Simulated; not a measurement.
# Ca2Cu2F8, a composed functional: a self-consistent calculation at fixed positions

Program: an electronic-structure code (development build), plane waves with its own PAW datasets. The cell is disordered. It was generated, and needn't be a real material.

## Input

Lengths are in Å, energies in eV and positions fractional. Keys for the starting density, mixing and convergence are left out.

```yaml
crystal:
  lattice:
    - [5.790509, 0.586226, -0.507492]
    - [-0.201925, 4.342631, -3.66387]
    - [0.593318, 1.526296, 5.270068]
  atoms:
    - { symbol: Ca, position: [0.679772, 0.512692, 0.801344] }
    - { symbol: Ca, position: [0.494372, 0.206183, 0.182746] }
    - { symbol: Cu, position: [0.012898, 0.098689, 0.985566] }
    - { symbol: Cu, position: [0.376671, 0.974312, 0.586502] }
    - { symbol: F, position: [0.231077, 0.508798, 0.840583] }
    - { symbol: F, position: [0.053793, 0.360103, 0.449028] }
    - { symbol: F, position: [0.19597, 0.638894, 0.59944] }
    - { symbol: F, position: [0.884995, 0.762358, 0.384204] }
    - { symbol: F, position: [0.006748, 0.740231, 0.072072] }
    - { symbol: F, position: [0.034272, 0.038295, 0.416352] }
    - { symbol: F, position: [0.135606, 0.500028, 0.160112] }
    - { symbol: F, position: [0.736989, 0.921015, 0.713178] }
kpoints:
  mp_grid: { grid: [3, 4, 4], shift: [0.0, 0.0, 0.0] }
magnetization:
  spin_polarized: false
scf:
  occupations: { method: fermi_dirac }
  lower_state_search: "off"
hamiltonian:
  pseudopotentials: { kind: paw }
  xc:
    exchange: { pbe: { weight: 1.0, kappa: 0.922, mu: 0.2624 } }
    correlation: { pbe: { weight: 1.0, beta: 0.0624 } }
basis:
  ecutwfc: 420
```

## Result

- Free energy: -23436.8926 eV per cell, -1953.0744 eV per atom (its zero depends on the PAW datasets)
- Energy extrapolated to zero smearing: -23436.7818 eV per cell
- Valence electrons: 114
- k-points at the start of the run: 26
- Spin: not polarised

Electrons near each atom are the smooth valence density's integral over a sphere (radii in Å: Ca 1.40, Cu 1.40, F 0.96). The spheres may overlap, only waves up to 11 Å⁻¹ are summed, and the values aren't ionic charges.

| Atom | Electrons |
|---|---|
| Ca 1 | 8.25 |
| Ca 2 | 8.35 |
| Cu 3 | 18.07 |
| Cu 4 | 18.09 |
| F 5 | 6.61 |
| F 6 | 6.61 |
| F 7 | 6.62 |
| F 8 | 6.59 |
| F 9 | 6.67 |
| F 10 | 6.59 |
| F 11 | 6.63 |
| F 12 | 6.64 |

Long-wave Fourier components of the smooth valence density, as its integral over the cell times exp(-iG·r), in electrons:

| h k l | d, Å | Re | Im |
|---|---|---|---|
| 1 0 0 | 5.785 | 24.5 | -17.4 |
| 0 1 0 | 5.147 | 16.2 | 0.78 |
| 0 0 1 | 5.013 | -2.63 | 8.39 |
| 0 1 -1 | 4.697 | -0.17 | -14.5 |
| 1 1 0 | 4.120 | -5.30 | 3.05 |
| 1 0 1 | 3.992 | 14.6 | -6.17 |
| 1 1 -1 | 3.691 | 5.56 | 5.51 |
| 1 -1 0 | 3.619 | 1.79 | 0.84 |
| 1 0 -1 | 3.614 | 14.3 | 20.7 |
| 1 -1 1 | 3.603 | 11.7 | 2.02 |
| 0 1 1 | 3.018 | -14.6 | -7.61 |
| 2 0 0 | 2.893 | 15.9 | -2.92 |
| 1 1 1 | 2.840 | 28.0 | 10.2 |
| 0 2 -1 | 2.813 | -2.41 | -41.8 |

This state isn't known to be the ground state.
